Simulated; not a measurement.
# Ni3NbS4, r2SCAN: a self-consistent calculation at fixed positions

Program: an electronic-structure code (development build), plane waves with its own PAW datasets. The cell is a known structure type with other elements put in, then strained and with its atoms displaced. It was generated, and needn't be a real material.

## Input

Lengths are in Å, energies in eV and positions fractional. Keys for the starting density, mixing and convergence are left out.

```yaml
crystal:
  lattice:
    - [5.466161, -0.041232, -0.108378]
    - [-0.041232, 5.592323, 0.027265]
    - [-0.108378, 0.027265, 5.53033]
  atoms:
    - { symbol: Ni, position: [0.567901, 0.004103, 0.023517], spin: 2.0 }
    - { symbol: Ni, position: [0.014237, 0.515937, 0.023989], spin: 2.0 }
    - { symbol: Ni, position: [0.9705, 0.002304, 0.475757], spin: 2.0 }
    - { symbol: Nb, position: [0.967726, 0.995377, 0.018283], spin: 1.0 }
    - { symbol: S, position: [0.270226, 0.262148, 0.230926] }
    - { symbol: S, position: [0.244489, 0.747998, 0.742257] }
    - { symbol: S, position: [0.783694, 0.783215, 0.254595] }
    - { symbol: S, position: [0.783713, 0.284894, 0.742079] }
kpoints:
  mp_grid: { grid: [4, 3, 3], shift: [0.5, 0.0, 0.5] }
magnetization:
  spin_polarized: true
scf:
  occupations: { method: gaussian, width: 0.1901 }
hamiltonian:
  pseudopotentials: { kind: paw }
  xc: r2scan
basis:
  ecutwfc: 500
```

## Result

- Free energy: -25724.4117 eV per cell, -3215.5515 eV per atom (its zero depends on the PAW datasets)
- Energy extrapolated to zero smearing: -25724.3812 eV per cell
- Valence electrons: 91
- k-points at the start of the run: 18
- Spin: collinear
- Total spin moment of the cell: about 3.0 μB

Electrons near each atom are the smooth valence density's integral over a sphere (radii in Å: Ni 1.38, Nb 1.40, S 1.32). The spheres may overlap, only waves up to 11 Å⁻¹ are summed, and the values aren't ionic charges. The spin moments are the program's own, from other spheres that don't overlap.

| Atom | Electrons | Spin moment, μB |
|---|---|---|
| Ni 1 | 17.91 | 0.57 |
| Ni 2 | 17.59 | 1.06 |
| Ni 3 | 17.86 | 0.79 |
| Nb 4 | 12.03 | -0.05 |
| S 5 | 5.33 | 0.12 |
| S 6 | 5.22 | 0.15 |
| S 7 | 6.20 | 0.05 |
| S 8 | 5.36 | 0.12 |

Long-wave Fourier components of the smooth valence density, as its integral over the cell times exp(-iG·r), in electrons:

| h k l | d, Å | Re | Im |
|---|---|---|---|
| 0 1 0 | 5.592 | 26.4 | 1.27 |
| 0 0 1 | 5.527 | 26.4 | -8.46 |
| 1 0 0 | 5.463 | 29.0 | 10.2 |
| 1 0 -1 | 3.964 | -6.52 | 6.28 |
| 0 1 1 | 3.949 | -6.16 | -3.68 |
| 1 -1 0 | 3.936 | -5.61 | 10.0 |
| 0 1 -1 | 3.913 | -6.21 | 5.70 |
| 1 1 0 | 3.879 | -5.04 | 14.9 |
| 1 0 1 | 3.811 | -3.75 | 0.47 |
| 1 -1 -1 | 3.260 | -33.9 | 14.7 |
| 1 1 -1 | 3.208 | -37.8 | -3.83 |
| 1 -1 1 | 3.155 | -31.0 | -6.41 |
| 1 1 1 | 3.144 | -28.3 | 19.6 |
| 0 2 0 | 2.796 | 36.7 | -1.00 |

This state isn't known to be the ground state.
